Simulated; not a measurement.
# Na2I6Mn2, a composed functional: a self-consistent calculation at fixed positions

Program: an electronic-structure code (development build), plane waves with its own PAW datasets. The cell is a known structure type with other elements put in, then strained and with its atoms displaced. It was generated, and needn't be a real material.

## Input

Lengths are in Å, energies in eV and positions fractional. Keys for the starting density, mixing and convergence are left out.

```yaml
crystal:
  lattice:
    - [7.912863, -0.052913, 0.053076]
    - [-4.002255, 6.877198, 0.033054]
    - [0.045092, 0.05846, 6.729311]
  atoms:
    - { symbol: Na, position: [0.394296, 0.727598, 0.714506] }
    - { symbol: Na, position: [0.683924, 0.343657, 0.227827] }
    - { symbol: I, position: [0.118921, 0.795048, 0.225873] }
    - { symbol: I, position: [0.306652, 0.137037, 0.754502] }
    - { symbol: I, position: [0.210325, 0.308577, 0.244393] }
    - { symbol: I, position: [0.829931, 0.178902, 0.712082] }
    - { symbol: I, position: [0.613734, 0.82073, 0.273445] }
    - { symbol: I, position: [0.811218, 0.669419, 0.733229] }
    - { symbol: Mn, position: [0.998521, 0.987706, 0.001955] }
    - { symbol: Mn, position: [0.005715, 0.997019, 0.438631] }
kpoints:
  mp_grid: { grid: [2, 2, 2], shift: [0, 0, 0] }
magnetization:
  spin_polarized: false
scf:
  occupations: { method: fermi_dirac, width: 0.0302 }
hamiltonian:
  pseudopotentials: { kind: paw }
  xc:
    exchange: hjs_pbesol
    correlation: pbesol
    exx: { coeff: 0.203, omega: 0.239 }
basis:
  ecutwfc: 420
```

## Result

The hybrid ran on the mesh above. Its free energy and density were then corrected to a 3×3×3 mesh, by adding the change that a PBEsol run showed between the two meshes.

- Free energy: -55429.9696 eV per cell, -5542.9970 eV per atom (its zero depends on the PAW datasets)
- Valence electrons: 150
- k-points at the start of the run: 8
- Spin: not polarised

Electrons near each atom are the smooth valence density's integral over a sphere (radii in Å: Na 1.40, I 1.40, Mn 1.40). The spheres may overlap, only waves up to 11 Å⁻¹ are summed, and the values aren't ionic charges.

| Atom | Electrons |
|---|---|
| Na 1 | 8.06 |
| Na 2 | 8.05 |
| I 3 | 15.14 |
| I 4 | 15.12 |
| I 5 | 15.15 |
| I 6 | 15.08 |
| I 7 | 15.09 |
| I 8 | 15.10 |
| Mn 9 | 14.09 |
| Mn 10 | 14.17 |

Long-wave Fourier components of the smooth valence density, as its integral over the cell times exp(-iG·r), in electrons:

| h k l | d, Å | Re | Im |
|---|---|---|---|
| 1 -1 0 | 6.892 | 36.8 | -4.40 |
| 0 1 0 | 6.849 | 36.3 | 4.81 |
| 1 0 0 | 6.811 | 29.0 | 0.24 |
| 0 0 1 | 6.728 | -3.83 | -5.52 |
| 0 1 1 | 4.842 | 9.10 | 0.82 |
| 1 0 1 | 4.836 | -10.9 | -9.31 |
| 1 -1 1 | 4.822 | 8.86 | -13.9 |
| 1 -1 -1 | 4.807 | -6.20 | -2.01 |
| 0 1 -1 | 4.758 | -9.67 | -2.25 |
| 1 0 -1 | 4.739 | 16.3 | -1.01 |
| 1 -2 0 | 3.978 | 14.7 | 4.66 |
| 2 -1 0 | 3.956 | 12.1 | -24.6 |
| 1 1 0 | 3.932 | 11.2 | -9.21 |
| 2 -2 0 | 3.446 | -8.97 | -8.38 |

This state isn't known to be the ground state.
